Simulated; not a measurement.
# Rh2Bi2, a composed functional: a self-consistent calculation at fixed positions

Program: an electronic-structure code (development build), plane waves with its own PAW datasets. The cell is strained, with displaced atoms. It was generated, and needn't be a real material.

## Input

Lengths are in Å, energies in eV and positions fractional. Keys for the starting density, mixing and convergence are left out.

```yaml
crystal:
  lattice:
    - [4.031745, -0.007416, -0.044047]
    - [-2.022295, 3.546612, 0.049625]
    - [-0.060927, 0.044087, 5.604136]
  atoms:
    - { symbol: Rh, position: [0.968134, 0.998187, 0.999966], spin: 1.0 }
    - { symbol: Rh, position: [0.031769, 0.950323, 0.515359], spin: 1.0 }
    - { symbol: Bi, position: [0.354499, 0.721597, 0.263944] }
    - { symbol: Bi, position: [0.678182, 0.325558, 0.748782] }
kpoints:
  mp_grid: { grid: [3, 3, 2], shift: [0, 0, 0] }
magnetization:
  spin_polarized: true
scf:
  occupations: { method: fermi_dirac }
hamiltonian:
  pseudopotentials: { kind: paw }
  xc:
    exchange: hjs_pbesol
    correlation: pbesol
    exx: { coeff: 0.185, omega: 0.287 }
basis:
  ecutwfc: 420
```

## Result

The hybrid ran on the mesh above. Its free energy and density were then corrected to a 5×5×3 mesh, by adding the change that a PBEsol run showed between the two meshes.

- Free energy: -37254.6673 eV per cell, -9313.6668 eV per atom (its zero depends on the PAW datasets)
- Valence electrons: 64
- k-points at the start of the run: 10
- Spin: collinear, with every site's spin moment under 0.01 μB

Electrons near each atom are the smooth valence density's integral over a sphere (radii in Å: Rh 1.40, Bi 1.40). The spheres may overlap, only waves up to 11 Å⁻¹ are summed, and the values aren't ionic charges.

| Atom | Electrons |
|---|---|
| Rh 1 | 16.48 |
| Rh 2 | 16.64 |
| Bi 3 | 13.04 |
| Bi 4 | 13.06 |

Long-wave Fourier components of the smooth valence density, as its integral over the cell times exp(-iG·r), in electrons:

| h k l | d, Å | Re | Im |
|---|---|---|---|
| 0 0 1 | 5.603 | -1.07 | 1.48 |
| 0 1 0 | 3.543 | 17.8 | 4.77 |
| 1 -1 0 | 3.509 | 10.7 | -4.19 |
| 1 0 0 | 3.498 | 14.1 | 0.99 |
| 0 1 1 | 3.015 | 15.2 | -5.05 |
| 1 -1 -1 | 3.010 | -10.9 | 5.49 |
| 1 0 -1 | 2.982 | 13.4 | 2.43 |
| 0 1 -1 | 2.973 | -13.5 | -2.60 |
| 1 0 1 | 2.953 | -12.4 | 7.07 |
| 1 -1 1 | 2.939 | 14.0 | 8.17 |
| 0 0 2 | 2.801 | 5.64 | -0.78 |
| 1 -1 -2 | 2.218 | 22.4 | -0.03 |
| 0 1 2 | 2.214 | 17.8 | 0.53 |
| 1 0 -2 | 2.199 | 19.8 | 1.33 |

This state isn't known to be the ground state.
